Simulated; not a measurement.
# Ca7N2B3, r2SCAN: a self-consistent calculation at fixed positions

Program: an electronic-structure code (development build), plane waves with its own PAW datasets. The cell is a known structure type with other elements put in, then strained and with its atoms displaced. It was generated, and needn't be a real material.

## Input

Lengths are in Å, energies in eV and positions fractional. Keys for the starting density, mixing and convergence are left out.

```yaml
crystal:
  lattice:
    - [4.448591, -0.084541, -0.027672]
    - [2.437893, -11.59719, -0.022255]
    - [0.027559, -0.003319, -4.518086]
  atoms:
    - { symbol: Ca, position: [0.006006, 0.001326, 0.002264] }
    - { symbol: "N", position: [0.110816, 0.793894, 0.006086] }
    - { symbol: "N", position: [0.904677, 0.202617, 0.000314] }
    - { symbol: Ca, position: [0.396889, 0.199307, 0.9992] }
    - { symbol: Ca, position: [0.596973, 0.8009, 0.012205] }
    - { symbol: Ca, position: [0.193513, 0.60745, 0.004629] }
    - { symbol: Ca, position: [0.80817, 0.39164, 0.99118] }
    - { symbol: B, position: [0.310683, 0.409202, 0.502864] }
    - { symbol: B, position: [0.699095, 0.586565, 0.500375] }
    - { symbol: B, position: [0.501879, 0.005122, 0.490516] }
    - { symbol: Ca, position: [0.099423, 0.797761, 0.506368] }
    - { symbol: Ca, position: [0.910712, 0.196454, 0.497923] }
kpoints:
  mp_grid: { grid: [4, 2, 4], shift: [0.5, 0.0, 0.0] }
magnetization:
  spin_polarized: false
scf:
  occupations: { method: cold, width: 0.0124 }
  lower_state_search: "off"
hamiltonian:
  pseudopotentials: { kind: paw }
  xc: r2scan
basis:
  ecutwfc: 500
```

## Result

- Free energy: -13989.4087 eV per cell, -1165.7841 eV per atom (its zero depends on the PAW datasets)
- Energy extrapolated to zero smearing: -13989.4085 eV per cell
- Valence electrons: 89
- k-points at the start of the run: 16
- Spin: not polarised

Electrons near each atom are the smooth valence density's integral over a sphere (radii in Å: Ca 1.40, N 1.02, B 1.15). The spheres may overlap, only waves up to 11 Å⁻¹ are summed, and the values aren't ionic charges.

| Atom | Electrons |
|---|---|
| Ca 1 | 8.61 |
| N 2 | 5.03 |
| N 3 | 5.03 |
| Ca 4 | 8.77 |
| Ca 5 | 8.76 |
| Ca 6 | 8.62 |
| Ca 7 | 8.59 |
| B 8 | 2.12 |
| B 9 | 2.12 |
| B 10 | 2.22 |
| Ca 11 | 8.70 |
| Ca 12 | 8.71 |

Long-wave Fourier components of the smooth valence density, as its integral over the cell times exp(-iG·r), in electrons:

| h k l | d, Å | Re | Im |
|---|---|---|---|
| 0 1 0 | 11.549 | 7.40 | -0.15 |
| 0 2 0 | 5.774 | -17.9 | -0.87 |
| 0 0 1 | 4.518 | 24.6 | -0.52 |
| 1 1 0 | 4.397 | 15.5 | -0.88 |
| 1 0 0 | 4.336 | 15.9 | -1.19 |
| 0 1 1 | 4.209 | 0.72 | -0.61 |
| 0 1 -1 | 4.206 | -0.78 | 0.53 |
| 1 2 0 | 3.914 | -7.35 | -0.10 |
| 0 3 0 | 3.850 | -13.6 | -1.06 |
| 1 -1 0 | 3.789 | -6.37 | 0.17 |
| 0 2 1 | 3.560 | -1.48 | 0.41 |
| 0 2 -1 | 3.556 | -0.72 | -0.03 |
| 1 3 0 | 3.265 | 5.51 | -0.13 |
| 1 1 1 | 3.171 | -1.01 | -0.23 |

This state isn't known to be the ground state.
